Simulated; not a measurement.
# Au5Al10, PBE: a self-consistent calculation at fixed positions

Program: an electronic-structure code (development build), plane waves with its own PAW datasets. The cell is a slab in vacuum. It was generated, and needn't be a real material.

## Input

Lengths are in Å, energies in eV and positions fractional. Keys for the starting density, mixing and convergence are left out.

```yaml
crystal:
  lattice:
    - [4.317984, 0.0, 0.0]
    - [2.140777, 3.803455, 0.0]
    - [0.0, 0.0, 30.040251]
  atoms:
    - { symbol: Au, position: [0.337079, 0.334117, 0.104802] }
    - { symbol: Au, position: [0.532292, 0.704044, 0.22765] }
    - { symbol: Au, position: [0.981583, 0.037858, 0.336035] }
    - { symbol: Au, position: [0.210655, 0.413635, 0.459734] }
    - { symbol: Au, position: [0.727374, 0.68181, 0.578616] }
    - { symbol: Al, position: [0.270602, 0.413064, 0.014404] }
    - { symbol: Al, position: [0.690656, 0.629681, 0.129003] }
    - { symbol: Al, position: [0.908439, 0.041063, 0.252697] }
    - { symbol: Al, position: [0.269166, 0.354588, 0.377093] }
    - { symbol: Al, position: [0.549925, 0.78471, 0.484129] }
    - { symbol: Al, position: [0.931629, 0.005158, 0.069679] }
    - { symbol: Al, position: [0.340683, 0.252229, 0.190722] }
    - { symbol: Al, position: [0.630415, 0.61176, 0.310966] }
    - { symbol: Al, position: [0.072628, 0.92823, 0.42975] }
    - { symbol: Al, position: [0.262615, 0.3508, 0.552529] }
kpoints:
  mp_grid: { grid: [5, 5, 1], shift: [0.5, 0.5, 0.0] }
magnetization:
  spin_polarized: false
scf:
  occupations: { method: gaussian, width: 0.1159 }
  lower_state_search: "off"
hamiltonian:
  pseudopotentials: { kind: paw }
  xc: pbe
basis:
  ecutwfc: 420
```

## Result

- Free energy: -71121.1629 eV per cell, -4741.4109 eV per atom (its zero depends on the PAW datasets)
- Energy extrapolated to zero smearing: -71121.1462 eV per cell
- Valence electrons: 125
- k-points at the start of the run: 13
- Spin: not polarised

Electrons near each atom are the smooth valence density's integral over a sphere (radii in Å: Au 1.40, Al 1.40). The spheres may overlap, only waves up to 11 Å⁻¹ are summed, and the values aren't ionic charges.

| Atom | Electrons |
|---|---|
| Au 1 | 18.11 |
| Au 2 | 18.12 |
| Au 3 | 18.11 |
| Au 4 | 18.25 |
| Au 5 | 17.89 |
| Al 6 | 1.70 |
| Al 7 | 2.05 |
| Al 8 | 2.21 |
| Al 9 | 2.07 |
| Al 10 | 2.14 |
| Al 11 | 2.00 |
| Al 12 | 2.12 |
| Al 13 | 2.27 |
| Al 14 | 2.47 |
| Al 15 | 2.24 |

Long-wave Fourier components of the smooth valence density, as its integral over the cell times exp(-iG·r), in electrons:

| h k l | d, Å | Re | Im |
|---|---|---|---|
| 0 0 1 | 30.040 | -30.0 | -57.0 |
| 0 0 2 | 15.020 | 8.88 | -14.8 |
| 0 0 3 | 10.013 | -12.6 | 1.45 |
| 0 0 4 | 7.510 | -5.88 | -16.9 |
| 0 0 5 | 6.008 | -4.46 | -1.58 |
| 0 0 6 | 5.007 | -20.6 | 9.68 |
| 0 0 7 | 4.292 | -4.42 | -8.08 |
| 0 1 0 | 3.804 | -15.5 | 2.88 |
| 0 1 1 | 3.773 | -1.39 | -14.1 |
| 0 1 -1 | 3.773 | 8.33 | -7.31 |
| 1 0 0 | 3.763 | -5.59 | -8.46 |
| 0 0 8 | 3.755 | -7.95 | 58.5 |
| 1 1 0 | 3.747 | -13.6 | -0.29 |
| 1 0 1 | 3.734 | -27.7 | -3.29 |

This state isn't known to be the ground state.
